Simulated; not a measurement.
# Bi4Ce2Au2, PBE: a self-consistent calculation at fixed positions

Program: an electronic-structure code (development build), plane waves with its own PAW datasets. The cell is strained, with displaced atoms. It was generated, and needn't be a real material.

## Input

Lengths are in Å, energies in eV and positions fractional. Keys for the starting density, mixing and convergence are left out.

```yaml
crystal:
  lattice:
    - [4.63801, 0.044681, -0.120351]
    - [0.044681, 4.726122, -0.009575]
    - [-0.25842, -0.02056, 9.763181]
  atoms:
    - { symbol: Bi, position: [0.246269, 0.236875, 0.832061] }
    - { symbol: Bi, position: [0.76804, 0.749755, 0.171159] }
    - { symbol: Ce, position: [0.763344, 0.756981, 0.76377] }
    - { symbol: Ce, position: [0.236226, 0.231847, 0.234122] }
    - { symbol: Bi, position: [0.796254, 0.231272, 0.500647] }
    - { symbol: Bi, position: [0.232346, 0.745495, 0.504014] }
    - { symbol: Au, position: [0.763347, 0.25844, 0.001764] }
    - { symbol: Au, position: [0.250196, 0.750873, 0.996379] }
kpoints:
  mp_grid: { grid: [4, 4, 2], shift: [0.0, 0.0, 0.0] }
magnetization:
  spin_polarized: false
scf:
  occupations: { method: fermi_dirac }
  lower_state_search: "off"
hamiltonian:
  pseudopotentials: { kind: paw }
  xc: pbe
basis:
  ecutwfc: 420
```

## Result

- Free energy: -89040.0922 eV per cell, -11130.0115 eV per atom (its zero depends on the PAW datasets)
- Energy extrapolated to zero smearing: -89039.8772 eV per cell
- Valence electrons: 122
- k-points at the start of the run: 20
- Spin: not polarised

Electrons near each atom are the smooth valence density's integral over a sphere (radii in Å: Bi 1.40, Ce 1.40, Au 1.40). The spheres may overlap, only waves up to 11 Å⁻¹ are summed, and the values aren't ionic charges.

| Atom | Electrons |
|---|---|
| Bi 1 | 12.98 |
| Bi 2 | 12.96 |
| Ce 3 | 9.32 |
| Ce 4 | 9.32 |
| Bi 5 | 12.89 |
| Bi 6 | 12.89 |
| Au 7 | 17.95 |
| Au 8 | 17.95 |

Long-wave Fourier components of the smooth valence density, as its integral over the cell times exp(-iG·r), in electrons:

| h k l | d, Å | Re | Im |
|---|---|---|---|
| 0 0 1 | 9.753 | 23.7 | 0.49 |
| 0 0 2 | 4.877 | 26.3 | -0.28 |
| 0 1 0 | 4.726 | 2.44 | 0.18 |
| 1 0 0 | 4.633 | 8.57 | -0.52 |
| 1 0 -1 | 4.272 | -7.25 | 0.86 |
| 0 1 -1 | 4.258 | -4.75 | -0.60 |
| 0 1 1 | 4.247 | 2.54 | -0.02 |
| 1 0 1 | 4.102 | 3.03 | -0.81 |
| 1 0 -2 | 3.450 | -10.7 | 0.13 |
| 0 1 -2 | 3.399 | -13.6 | -0.89 |
| 0 1 2 | 3.388 | 11.5 | 0.24 |
| 1 1 0 | 3.340 | 14.8 | -2.48 |
| 1 -1 0 | 3.277 | -14.2 | 1.22 |
| 1 0 2 | 3.274 | 16.0 | -1.37 |

This state isn't known to be the ground state.
